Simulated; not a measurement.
# Fe2N4C2, PBE: a self-consistent calculation at fixed positions

Program: an electronic-structure code (development build), plane waves with its own PAW datasets. The cell is strained, with displaced atoms. It was generated, and needn't be a real material.

## Input

Lengths are in Å, energies in eV and positions fractional. Keys for the starting density, mixing and convergence are left out.

```yaml
crystal:
  lattice:
    - [1.592069, 2.733987, -0.00721]
    - [-1.570565, 2.721572, 0.016633]
    - [-0.068566, 0.015646, 9.070718]
  atoms:
    - { symbol: Fe, position: [0.016248, 0.021668, 0.499446] }
    - { symbol: Fe, position: [0.009908, 0.997931, 0.0005] }
    - { symbol: "N", position: [0.64538, 0.663956, 0.38831] }
    - { symbol: "N", position: [0.35473, 0.332411, 0.877885] }
    - { symbol: "N", position: [0.66853, 0.624856, 0.117231] }
    - { symbol: "N", position: [0.320182, 0.334022, 0.623811] }
    - { symbol: C, position: [0.67877, 0.683093, 0.255609] }
    - { symbol: C, position: [0.32052, 0.34646, 0.746176] }
kpoints:
  mp_grid: { grid: [7, 7, 2], shift: [0.0, 0.0, 0.0] }
magnetization:
  spin_polarized: false
scf:
  occupations: { method: fermi_dirac }
  lower_state_search: "off"
hamiltonian:
  pseudopotentials: { kind: paw }
  xc: pbe
basis:
  ecutwfc: 420
```

## Result

- Free energy: -10994.6539 eV per cell, -1374.3317 eV per atom (its zero depends on the PAW datasets)
- Energy extrapolated to zero smearing: -10994.5156 eV per cell
- Valence electrons: 60
- k-points at the start of the run: 50
- Spin: not polarised

Electrons near each atom are the smooth valence density's integral over a sphere (radii in Å: Fe 1.40, N 1.02, C 1.06). The spheres may overlap, only waves up to 11 Å⁻¹ are summed, and the values aren't ionic charges.

| Atom | Electrons |
|---|---|
| Fe 1 | 15.95 |
| Fe 2 | 15.84 |
| N 3 | 5.43 |
| N 4 | 5.43 |
| N 5 | 5.27 |
| N 6 | 5.64 |
| C 7 | 5.15 |
| C 8 | 5.82 |

Long-wave Fourier components of the smooth valence density, as the integral over the cell of the density times exp(-iG·r), in electrons:

| h k l | d, Å | Re | Im |
|---|---|---|---|
| 0 0 1 | 9.070 | -0.28 | 0.28 |
| 0 0 2 | 4.535 | 22.5 | 0.04 |
| 0 0 3 | 3.023 | 0.16 | -0.89 |
| 1 0 0 | 2.745 | 13.2 | -1.98 |
| 1 1 0 | 2.728 | 14.1 | -3.28 |
| 0 1 0 | 2.727 | 12.6 | -1.78 |
| 1 0 -1 | 2.636 | -10.3 | 0.89 |
| 0 1 1 | 2.622 | 9.72 | 1.06 |
| 1 0 1 | 2.619 | 10.2 | 0.67 |
| 1 1 1 | 2.615 | -9.49 | 1.61 |
| 1 1 -1 | 2.610 | 11.4 | 2.83 |
| 0 1 -1 | 2.600 | -10.1 | 1.19 |
| 1 0 -2 | 2.360 | 20.6 | -0.29 |
| 0 1 2 | 2.352 | 19.9 | -0.30 |

This state isn't known to be the ground state. Spin polarisation was switched off, and a magnetic state may lie much lower.
